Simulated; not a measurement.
# Cu4S2O10, r2SCAN: a self-consistent calculation at fixed positions

Program: an electronic-structure code (development build), plane waves with its own PAW datasets. The cell is strained, with displaced atoms. It was generated, and needn't be a real material.

## Input

Lengths are in Å, energies in eV and positions fractional. Keys for the starting density, mixing and convergence are left out.

```yaml
crystal:
  lattice:
    - [4.634249, 3.262359, -0.035981]
    - [4.548109, -3.134627, -0.03047]
    - [-0.583891, -3.201023, -6.601828]
  atoms:
    - { symbol: Cu, position: [0.520234, 0.023904, 0.010758] }
    - { symbol: Cu, position: [0.999473, 0.505375, 0.004943] }
    - { symbol: Cu, position: [0.844321, 0.065922, 0.790843] }
    - { symbol: Cu, position: [0.118892, 0.966805, 0.22047] }
    - { symbol: S, position: [0.275824, 0.617906, 0.672237] }
    - { symbol: S, position: [0.731591, 0.396446, 0.304885] }
    - { symbol: O, position: [0.497097, 0.721749, 0.747484] }
    - { symbol: O, position: [0.504206, 0.312229, 0.214785] }
    - { symbol: O, position: [0.804628, 0.275041, 0.530443] }
    - { symbol: O, position: [0.146188, 0.648045, 0.463477] }
    - { symbol: O, position: [0.098938, 0.18479, 0.961076] }
    - { symbol: O, position: [0.859593, 0.840538, 0.985944] }
    - { symbol: O, position: [0.475112, 0.28665, 0.753712] }
    - { symbol: O, position: [0.965053, 0.297852, 0.238934] }
    - { symbol: O, position: [0.573739, 0.731499, 0.238933] }
    - { symbol: O, position: [0.074562, 0.655007, 0.754729] }
kpoints:
  mp_grid: { grid: [4, 4, 3], shift: [0.0, 0.0, 0.5] }
magnetization:
  spin_polarized: false
scf:
  occupations: { method: fermi_dirac, width: 0.0358 }
  lower_state_search: "off"
hamiltonian:
  pseudopotentials: { kind: paw }
  xc: r2scan
basis:
  ecutwfc: 500
```

## Result

- Free energy: -34008.8891 eV per cell, -2125.5556 eV per atom (its zero depends on the PAW datasets)
- Energy extrapolated to zero smearing: -34008.8731 eV per cell
- Valence electrons: 148
- k-points at the start of the run: 26
- Spin: not polarised

Electrons near each atom are the smooth valence density's integral over a sphere (radii in Å: Cu 1.40, S 1.32, O 0.95). The spheres may overlap, only waves up to 11 Å⁻¹ are summed, and the values aren't ionic charges.

| Atom | Electrons |
|---|---|
| Cu 1 | 18.70 |
| Cu 2 | 19.62 |
| Cu 3 | 19.57 |
| Cu 4 | 18.79 |
| S 5 | 9.64 |
| S 6 | 8.79 |
| O 7 | 5.80 |
| O 8 | 5.86 |
| O 9 | 5.89 |
| O 10 | 6.00 |
| O 11 | 5.71 |
| O 12 | 5.90 |
| O 13 | 5.82 |
| O 14 | 6.00 |
| O 15 | 5.74 |
| O 16 | 6.04 |

Long-wave Fourier components of the smooth valence density, as its integral over the cell times exp(-iG·r), in electrons:

| h k l | d, Å | Re | Im |
|---|---|---|---|
| 0 0 1 | 6.608 | 41.5 | -0.40 |
| 1 0 -1 | 5.002 | 18.8 | 7.29 |
| 0 1 0 | 4.892 | 17.1 | -6.62 |
| 1 0 0 | 4.858 | 22.6 | 6.84 |
| 0 1 1 | 4.751 | 16.3 | -5.06 |
| 1 1 0 | 4.577 | 5.27 | 7.37 |
| 1 1 -1 | 3.901 | -7.36 | 1.52 |
| 1 1 1 | 3.638 | -60.8 | 5.56 |
| 1 0 -2 | 3.463 | 11.8 | -4.81 |
| 0 1 -1 | 3.429 | 15.1 | -2.18 |
| 1 0 1 | 3.323 | -6.31 | 1.57 |
| 0 0 2 | 3.304 | -10.8 | -1.17 |
| 0 1 2 | 3.286 | -11.8 | 1.66 |
| 1 -1 -1 | 3.198 | 16.4 | 7.04 |

This state isn't known to be the ground state.
